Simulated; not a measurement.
# Cu8Ag8S8, r2SCAN: a self-consistent calculation at fixed positions

Program: an electronic-structure code (development build), plane waves with its own PAW datasets. The cell is strained, with displaced atoms. It was generated, and needn't be a real material.

## Input

Lengths are in Å, energies in eV and positions fractional. Keys for the starting density, mixing and convergence are left out.

```yaml
crystal:
  lattice:
    - [8.163539, 0.000665, -0.001048]
    - [0.000542, 6.654584, 0.000589]
    - [-0.001026, 0.000707, 7.993597]
  atoms:
    - { symbol: Cu, position: [0.998396, 0.565714, 0.713197] }
    - { symbol: Cu, position: [0.501535, 0.568473, 0.718957] }
    - { symbol: Cu, position: [0.999171, 0.433587, 0.217763] }
    - { symbol: Cu, position: [0.500591, 0.437732, 0.218906] }
    - { symbol: Cu, position: [0.247181, 0.077765, 0.735929] }
    - { symbol: Cu, position: [0.749204, 0.072595, 0.736279] }
    - { symbol: Cu, position: [0.248236, 0.923708, 0.236235] }
    - { symbol: Cu, position: [0.750779, 0.926791, 0.234735] }
    - { symbol: Ag, position: [0.003219, 0.943182, 0.499148] }
    - { symbol: Ag, position: [0.500781, 0.945024, 0.497694] }
    - { symbol: Ag, position: [0.004593, 0.061476, 0.998795] }
    - { symbol: Ag, position: [0.502478, 0.056123, 0.994015] }
    - { symbol: Ag, position: [0.248482, 0.425717, 0.964537] }
    - { symbol: Ag, position: [0.748869, 0.429546, 0.96335] }
    - { symbol: Ag, position: [0.249434, 0.573303, 0.464614] }
    - { symbol: Ag, position: [0.747461, 0.569841, 0.463627] }
    - { symbol: S, position: [0.0031, 0.195868, 0.7106] }
    - { symbol: S, position: [0.495676, 0.198433, 0.707639] }
    - { symbol: S, position: [0.001975, 0.795908, 0.212465] }
    - { symbol: S, position: [0.503444, 0.793162, 0.210118] }
    - { symbol: S, position: [0.248119, 0.725942, 0.764854] }
    - { symbol: S, position: [0.75499, 0.720921, 0.763761] }
    - { symbol: S, position: [0.25296, 0.278612, 0.271573] }
    - { symbol: S, position: [0.747681, 0.27751, 0.268307] }
kpoints:
  mp_grid: { grid: [3, 3, 3], shift: [0.0, 0.5, 0.0] }
magnetization:
  spin_polarized: false
scf:
  occupations: { method: gaussian, width: 0.0536 }
  lower_state_search: "off"
hamiltonian:
  pseudopotentials: { kind: paw }
  xc: r2scan
basis:
  ecutwfc: 500
```

## Result

- Free energy: -121131.5231 eV per cell, -5047.1468 eV per atom (its zero depends on the PAW datasets)
- Energy extrapolated to zero smearing: -121131.5231 eV per cell
- Valence electrons: 352
- k-points at the start of the run: 14
- Spin: not polarised

Electrons near each atom are the smooth valence density's integral over a sphere (radii in Å: Cu 1.40, Ag 1.40, S 1.32). The spheres may overlap, only waves up to 11 Å⁻¹ are summed, and the values aren't ionic charges.

| Atom | Electrons |
|---|---|
| Cu 1 | 18.55 |
| Cu 2 | 18.49 |
| Cu 3 | 18.51 |
| Cu 4 | 18.58 |
| Cu 5 | 18.85 |
| Cu 6 | 18.70 |
| Cu 7 | 18.72 |
| Cu 8 | 18.74 |
| Ag 9 | 18.04 |
| Ag 10 | 18.03 |
| Ag 11 | 18.02 |
| Ag 12 | 18.01 |
| Ag 13 | 17.93 |
| Ag 14 | 17.94 |
| Ag 15 | 17.96 |
| Ag 16 | 17.95 |
| S 17 | 5.60 |
| S 18 | 5.57 |
| S 19 | 5.55 |
| S 20 | 5.53 |
| S 21 | 5.39 |
| S 22 | 5.43 |
| S 23 | 5.40 |
| S 24 | 5.41 |

Long-wave Fourier components of the smooth valence density, as the integral over the cell of the density times exp(-iG·r), in electrons:

| h k l | d, Å | Re | Im |
|---|---|---|---|
| 1 0 0 | 8.164 | 0.39 | -0.20 |
| 0 0 1 | 7.994 | -0.90 | 0.39 |
| 0 1 0 | 6.655 | 3.33 | -0.09 |
| 1 0 -1 | 5.712 | -0.22 | 0.42 |
| 1 0 1 | 5.711 | -0.14 | 0.23 |
| 1 1 0 | 5.158 | -0.01 | -1.72 |
| 1 -1 0 | 5.158 | 1.03 | -0.21 |
| 0 1 1 | 5.115 | 9.98 | -46.0 |
| 0 1 -1 | 5.114 | -9.41 | -48.4 |
| 1 -1 -1 | 4.334 | 0.39 | 0.74 |
| 1 1 -1 | 4.334 | -0.60 | 0.98 |
| 1 1 1 | 4.334 | -0.27 | -2.58 |
| 1 -1 1 | 4.333 | 1.17 | 1.72 |
| 2 0 0 | 4.082 | -0.03 | -4.09 |

This state isn't known to be the ground state.
